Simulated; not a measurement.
# K4HgP2, Hartree-Fock: a self-consistent calculation at fixed positions

Program: an electronic-structure code (development build), plane waves with its own PAW datasets. The cell is strained, with displaced atoms. It was generated, and needn't be a real material.

## Input

Lengths are in Å, energies in eV and positions fractional. Keys for the starting density, mixing and convergence are left out.

```yaml
crystal:
  lattice:
    - [2.91902, 5.027385, -0.060699]
    - [-2.951921, 5.046381, -0.067603]
    - [0.021914, -3.475378, 9.391735]
  atoms:
    - { symbol: K, position: [0.377177, 0.387964, 0.167187] }
    - { symbol: K, position: [0.612234, 0.60977, 0.837534] }
    - { symbol: Hg, position: [0.963114, 0.006385, 0.997552] }
    - { symbol: P, position: [0.059994, 0.067819, 0.243273] }
    - { symbol: P, position: [0.910484, 0.916046, 0.733467] }
    - { symbol: K, position: [0.203829, 0.193577, 0.614659] }
    - { symbol: K, position: [0.75709, 0.805056, 0.367991] }
kpoints:
  mp_grid: { grid: [2, 2, 1], shift: [0, 0, 0] }
magnetization:
  spin_polarized: false
scf:
  occupations: { method: fermi_dirac, width: 0.0596 }
hamiltonian:
  pseudopotentials: { kind: paw }
  xc: hf
basis:
  ecutwfc: 420
```

## Result

The hybrid ran on the mesh above. Its free energy and density were then corrected to a 4×4×2 mesh, by adding the change that a PBE run showed between the two meshes.

- Free energy: -21257.0902 eV per cell, -3036.7272 eV per atom (its zero depends on the PAW datasets)
- Valence electrons: 66
- k-points at the start of the run: 4
- Spin: not polarised

Electrons near each atom are the smooth valence density's integral over a sphere (radii in Å: K 1.40, Hg 1.40, P 1.39). The spheres may overlap, only waves up to 11 Å⁻¹ are summed, and the values aren't ionic charges.

| Atom | Electrons |
|---|---|
| K 1 | 7.82 |
| K 2 | 7.81 |
| Hg 3 | 18.75 |
| P 4 | 4.49 |
| P 5 | 4.33 |
| K 6 | 7.81 |
| K 7 | 7.81 |

Long-wave Fourier components of the smooth valence density, as its integral over the cell times exp(-iG·r), in electrons:

| h k l | d, Å | Re | Im |
|---|---|---|---|
| 0 0 1 | 9.347 | 15.2 | -0.44 |
| 0 1 0 | 4.992 | 17.6 | -0.38 |
| 1 1 -1 | 4.978 | 15.4 | 3.02 |
| 1 0 0 | 4.968 | 15.0 | 4.40 |
| 0 1 -1 | 4.804 | 9.46 | -0.30 |
| 1 0 -1 | 4.774 | 10.9 | 2.96 |
| 1 1 0 | 4.702 | 10.3 | 2.28 |
| 0 0 2 | 4.673 | 2.46 | -0.39 |
| 1 1 -2 | 4.140 | 5.32 | 1.74 |
| 0 1 1 | 4.088 | 5.57 | -0.35 |
| 1 0 1 | 4.081 | 6.88 | 4.25 |
| 0 1 -2 | 3.795 | 32.0 | -1.33 |
| 1 0 -2 | 3.776 | 32.4 | 4.08 |
| 1 1 1 | 3.701 | 32.0 | 4.37 |

This state isn't known to be the ground state.
